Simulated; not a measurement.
# BaSnAgSe4, a composed functional: a self-consistent calculation at fixed positions

Program: an electronic-structure code (development build), plane waves with its own PAW datasets. The cell is a crystal's, with a point defect. It was generated, and needn't be a real material.

## Input

Lengths are in Å, energies in eV and positions fractional. Keys for the starting density, mixing and convergence are left out.

```yaml
crystal:
  lattice:
    - [-3.47937, 3.715605, 4.007605]
    - [3.53859, -3.794198, 4.128837]
    - [3.543835, 3.855362, -4.078298]
  atoms:
    - { symbol: Ba, position: [0.015427, 0.019285, 0.026919] }
    - { symbol: Sn, position: [0.498922, 0.520574, 0.979936] }
    - { symbol: Ag, position: [0.698769, 0.210026, 0.516274] }
    - { symbol: Se, position: [0.523643, 0.519942, 0.388008] }
    - { symbol: Se, position: [0.141142, 0.115673, 0.578791] }
    - { symbol: Se, position: [0.502777, 0.894377, 0.01308] }
    - { symbol: Se, position: [0.856642, 0.456789, 0.96315] }
kpoints:
  mp_grid: { grid: [4, 4, 4], shift: [0.0, 0.0, 0.5] }
magnetization:
  spin_polarized: false
scf:
  occupations: { method: fermi_dirac }
  lower_state_search: "off"
hamiltonian:
  pseudopotentials: { kind: paw }
  xc:
    exchange: { pbe: { weight: 1.0, kappa: 0.819, mu: 0.1604 } }
    correlation: lyp
basis:
  ecutwfc: 420
```

## Result

- Free energy: -41152.9425 eV per cell, -5878.9918 eV per atom (its zero depends on the PAW datasets)
- Energy extrapolated to zero smearing: -41152.8889 eV per cell
- Valence electrons: 107
- k-points at the start of the run: 32
- Spin: not polarised

Electrons near each atom are the smooth valence density's integral over a sphere (radii in Å: Ba 1.40, Sn 1.40, Ag 1.40, Se 1.40). The spheres may overlap, only waves up to 11 Å⁻¹ are summed, and the values aren't ionic charges.

| Atom | Electrons |
|---|---|
| Ba 1 | 7.35 |
| Sn 2 | 12.41 |
| Ag 3 | 18.04 |
| Se 4 | 14.92 |
| Se 5 | 14.96 |
| Se 6 | 15.11 |
| Se 7 | 15.16 |

Long-wave Fourier components of the smooth valence density, as its integral over the cell times exp(-iG·r), in electrons:

| h k l | d, Å | Re | Im |
|---|---|---|---|
| 0 1 -1 | 5.595 | -17.9 | 20.7 |
| 1 0 0 | 5.489 | -20.3 | 17.4 |
| 0 1 0 | 5.380 | -6.37 | -18.0 |
| 1 0 -1 | 5.303 | -4.50 | -10.5 |
| 0 0 1 | 5.216 | 5.82 | 1.62 |
| 1 -1 0 | 5.127 | 6.88 | -1.45 |
| 1 1 -1 | 4.067 | -26.6 | -8.75 |
| 1 -1 1 | 3.784 | -7.99 | 0.19 |
| 1 -1 -1 | 3.541 | -14.0 | 9.52 |
| 0 2 -1 | 3.224 | 22.2 | 37.5 |
| 1 1 -2 | 3.211 | 12.7 | -27.0 |
| 1 1 0 | 3.204 | 20.2 | -26.5 |
| 2 0 -1 | 3.150 | 23.6 | 39.8 |
| 0 1 -2 | 3.118 | 8.43 | 16.9 |

This state isn't known to be the ground state.
